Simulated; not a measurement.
# YRu2Si2, PBE with spin-orbit coupling: a self-consistent calculation at fixed positions

Program: an electronic-structure code (development build), plane waves with its own PAW datasets. The cell is strained, with displaced atoms. It was generated, and needn't be a real material.

## Input

Lengths are in Å, energies in eV and positions fractional. Keys for the starting density, mixing and convergence are left out.

```yaml
crystal:
  lattice:
    - [0.004824, 4.21639, 0.007539]
    - [4.203469, 0.004824, 0.005819]
    - [2.09747, 2.101956, -4.79747]
  atoms:
    - { symbol: "Y", position: [0.02017, 0.012182, 0.996759] }
    - { symbol: Ru, position: [0.75384, 0.253687, 0.482789], spin: 2, spin_axis: [0.37175, 0.37255, -0.8503] }
    - { symbol: Ru, position: [0.264281, 0.739415, 0.495604], spin: 2, spin_axis: [0.37175, 0.37255, -0.8503] }
    - { symbol: Si, position: [0.364767, 0.3734, 0.25107] }
    - { symbol: Si, position: [0.607262, 0.637879, 0.730533] }
kpoints:
  mp_grid: { grid: [5, 5, 4], shift: [0.5, 0.5, 0.5] }
magnetization:
  noncollinear: true
  spin_orbit: true
scf:
  occupations: { method: gaussian, width: 0.0813 }
hamiltonian:
  pseudopotentials: { kind: paw_fr }
  xc: pbe
basis:
  ecutwfc: 420
```

## Result

- Free energy: -16885.7744 eV per cell, -3377.1549 eV per atom (its zero depends on the PAW datasets)
- Energy extrapolated to zero smearing: -16885.7692 eV per cell
- Valence electrons: 51
- k-points at the start of the run: 100
- Spin: spinor wavefunctions, with every site's spin moment under 0.01 μB

Electrons near each atom are the smooth valence density's integral over a sphere (radii in Å: Y 1.40, Ru 1.40, Si 1.40). The spheres may overlap, only waves up to 11 Å⁻¹ are summed, and the values aren't ionic charges.

| Atom | Electrons |
|---|---|
| Y 1 | 8.82 |
| Ru 2 | 15.42 |
| Ru 3 | 15.44 |
| Si 4 | 3.92 |
| Si 5 | 3.94 |

Long-wave Fourier components of the smooth valence density, as its integral over the cell times exp(-iG·r), in electrons:

| h k l | d, Å | Re | Im |
|---|---|---|---|
| 0 0 1 | 4.804 | -18.5 | -1.63 |
| 1 0 0 | 3.866 | 3.19 | -1.06 |
| 1 0 1 | 3.856 | 6.03 | -1.05 |
| 0 1 0 | 3.855 | 3.11 | -0.45 |
| 0 1 1 | 3.847 | 4.20 | -0.44 |
| 1 1 1 | 2.980 | -12.0 | -1.33 |
| 1 -1 0 | 2.973 | -11.8 | 1.56 |
| 1 0 -1 | 2.555 | 4.99 | -0.57 |
| 0 1 -1 | 2.551 | 6.56 | -0.57 |
| 1 0 2 | 2.546 | 3.31 | -0.29 |
| 0 1 2 | 2.544 | 5.71 | 0.02 |
| 1 1 0 | 2.538 | 20.2 | -1.43 |
| 1 -1 -1 | 2.529 | 20.1 | -2.68 |
| 1 -1 1 | 2.528 | 20.0 | -0.36 |

This state isn't known to be the ground state.
